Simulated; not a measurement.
# Ca2Mn4O6, a composed functional: a self-consistent calculation at fixed positions

Program: an electronic-structure code (development build), plane waves with its own PAW datasets. The cell is a known structure type with other elements put in, at an estimated volume. It was generated, and needn't be a real material.

## Input

Lengths are in Å, energies in eV and positions fractional. Keys for the starting density, mixing and convergence are left out.

```yaml
crystal:
  lattice:
    - [9.85561879, 0.0, 0.0]
    - [0.0, 4.11234461, 0.0]
    - [0.0, 0.0, 3.47197937]
  atoms:
    - { symbol: Ca, position: [0.25, 0.25, 0.3433] }
    - { symbol: Ca, position: [0.75, 0.75, 0.6567] }
    - { symbol: Mn, position: [0.084, 0.75, 0.8466] }
    - { symbol: Mn, position: [0.416, 0.75, 0.8466] }
    - { symbol: Mn, position: [0.584, 0.25, 0.1534] }
    - { symbol: Mn, position: [0.916, 0.25, 0.1534] }
    - { symbol: O, position: [0.079, 0.25, 0.871] }
    - { symbol: O, position: [0.421, 0.25, 0.871] }
    - { symbol: O, position: [0.579, 0.75, 0.129] }
    - { symbol: O, position: [0.921, 0.75, 0.129] }
    - { symbol: O, position: [0.25, 0.75, 0.585] }
    - { symbol: O, position: [0.75, 0.25, 0.415] }
kpoints:
  mp_grid: { grid: [2, 5, 5], shift: [0.0, 0.0, 0.5] }
magnetization:
  spin_polarized: false
scf:
  occupations: { method: fermi_dirac }
  lower_state_search: "off"
hamiltonian:
  pseudopotentials: { kind: paw }
  xc: { exchange: { b88: 0.64, slater: 0.36 }, correlation: vwn5 }
basis:
  ecutwfc: 420
```

## Result

- Free energy: -22648.9692 eV per cell, -1887.4141 eV per atom (its zero depends on the PAW datasets)
- Energy extrapolated to zero smearing: -22648.5697 eV per cell
- Valence electrons: 116
- k-points at the start of the run: 18
- Spin: not polarised

Electrons near each atom are the smooth valence density's integral over a sphere (radii in Å: Ca 1.40, Mn 1.40, O 0.95). The spheres may overlap, only waves up to 11 Å⁻¹ are summed, and the values aren't ionic charges.

| Atom | Electrons |
|---|---|
| Ca 1 | 8.78 |
| Ca 2 | 8.78 |
| Mn 3 | 15.08 |
| Mn 4 | 15.08 |
| Mn 5 | 15.08 |
| Mn 6 | 15.08 |
| O 7 | 5.71 |
| O 8 | 5.71 |
| O 9 | 5.71 |
| O 10 | 5.71 |
| O 11 | 5.78 |
| O 12 | 5.78 |

Long-wave Fourier components of the smooth valence density, as its integral over the cell times exp(-iG·r), in electrons:

| h k l | d, Å | Re | Im |
|---|---|---|---|
| 2 0 0 | 4.928 | 10.7 | 0.00 |
| 1 1 0 | 3.795 | 10.7 | 0.00 |
| 1 -1 0 | 3.795 | -10.7 | 0.00 |
| 0 0 1 | 3.472 | 23.5 | 0.00 |
| 1 0 1 | 3.275 | 19.1 | 0.00 |
| 1 0 -1 | 3.275 | -19.1 | 0.00 |
| 2 0 1 | 2.838 | 31.1 | 0.00 |
| 2 0 -1 | 2.838 | 31.1 | 0.00 |
| 0 1 1 | 2.653 | -32.2 | 0.00 |
| 0 1 -1 | 2.653 | 32.2 | 0.00 |
| 3 1 0 | 2.567 | 23.4 | 0.00 |
| 3 -1 0 | 2.567 | -23.4 | 0.00 |
| 1 1 1 | 2.562 | 4.12 | 0.00 |
| 1 1 -1 | 2.562 | 4.12 | 0.00 |

This state isn't known to be the ground state.
